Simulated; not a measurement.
# Se4Nb2Na2Te, a composed functional: a self-consistent calculation at fixed positions

Program: an electronic-structure code (development build), plane waves with its own PAW datasets. The cell is a crystal's, with a point defect. It was generated, and needn't be a real material.

## Input

Lengths are in Å, energies in eV and positions fractional. Keys for the starting density, mixing and convergence are left out.

```yaml
crystal:
  lattice:
    - [1.907139, 3.278739, -0.022436]
    - [-1.904419, 3.277168, -0.013048]
    - [-0.041498, -0.090565, 16.679904]
  atoms:
    - { symbol: Se, position: [0.319107, 0.33521, 0.143102] }
    - { symbol: Se, position: [0.691702, 0.648773, 0.64357] }
    - { symbol: Se, position: [0.312637, 0.341242, 0.363662] }
    - { symbol: Se, position: [0.668943, 0.653232, 0.857426] }
    - { symbol: Nb, position: [0.991215, 0.018181, 0.251644] }
    - { symbol: Nb, position: [0.993785, 0.994784, 0.749728] }
    - { symbol: Na, position: [0.000264, 0.976227, 0.998578] }
    - { symbol: Na, position: [0.017297, 0.991644, 0.50215] }
    - { symbol: Te, position: [0.635341, 0.701634, 0.136919] }
kpoints:
  mp_grid: { grid: [6, 6, 1], shift: [0.5, 0.0, 0.5] }
magnetization:
  spin_polarized: false
scf:
  occupations: { method: methfessel_paxton, width: 0.1726 }
  lower_state_search: "off"
hamiltonian:
  pseudopotentials: { kind: paw }
  xc:
    exchange: { pbe: { weight: 1.0, kappa: 0.566, mu: 0.2323 } }
    correlation: lyp
total_charge: -2
basis:
  ecutwfc: 420
```

## Result

- Free energy: -40912.0530 eV per cell, -4545.7837 eV per atom (its zero depends on the PAW datasets)
- Energy extrapolated to zero smearing: -40912.0532 eV per cell
- Valence electrons: 126
- k-points at the start of the run: 18
- Spin: not polarised

Electrons near each atom are the smooth valence density's integral over a sphere (radii in Å: Se 1.40, Nb 1.40, Na 1.40, Te 1.40). The spheres may overlap, only waves up to 11 Å⁻¹ are summed, and the values aren't ionic charges.

| Atom | Electrons |
|---|---|
| Se 1 | 16.49 |
| Se 2 | 15.12 |
| Se 3 | 15.12 |
| Se 4 | 15.10 |
| Nb 5 | 11.44 |
| Nb 6 | 11.15 |
| Na 7 | 8.40 |
| Na 8 | 8.30 |
| Te 9 | 15.33 |

Long-wave Fourier components of the smooth valence density, as its integral over the cell times exp(-iG·r), in electrons:

| h k l | d, Å | Re | Im |
|---|---|---|---|
| 0 0 1 | 16.679 | 9.61 | -11.2 |
| 0 0 2 | 8.339 | -21.2 | -14.0 |
| 0 0 3 | 5.560 | -11.5 | -8.06 |
| 0 0 4 | 4.170 | -25.8 | 5.40 |
| 0 0 5 | 3.336 | -2.37 | 9.30 |
| 1 0 0 | 3.296 | 2.89 | 7.33 |
| 0 1 0 | 3.294 | -0.14 | 9.61 |
| 1 1 0 | 3.278 | -1.11 | -9.04 |
| 1 0 -1 | 3.240 | 21.1 | 1.20 |
| 0 1 -1 | 3.232 | 21.8 | 6.08 |
| 0 1 1 | 3.231 | -24.9 | 8.46 |
| 1 0 1 | 3.228 | -31.8 | 10.3 |
| 1 1 -1 | 3.223 | -25.2 | -10.2 |
| 1 1 1 | 3.210 | 19.9 | 0.24 |

This state isn't known to be the ground state.
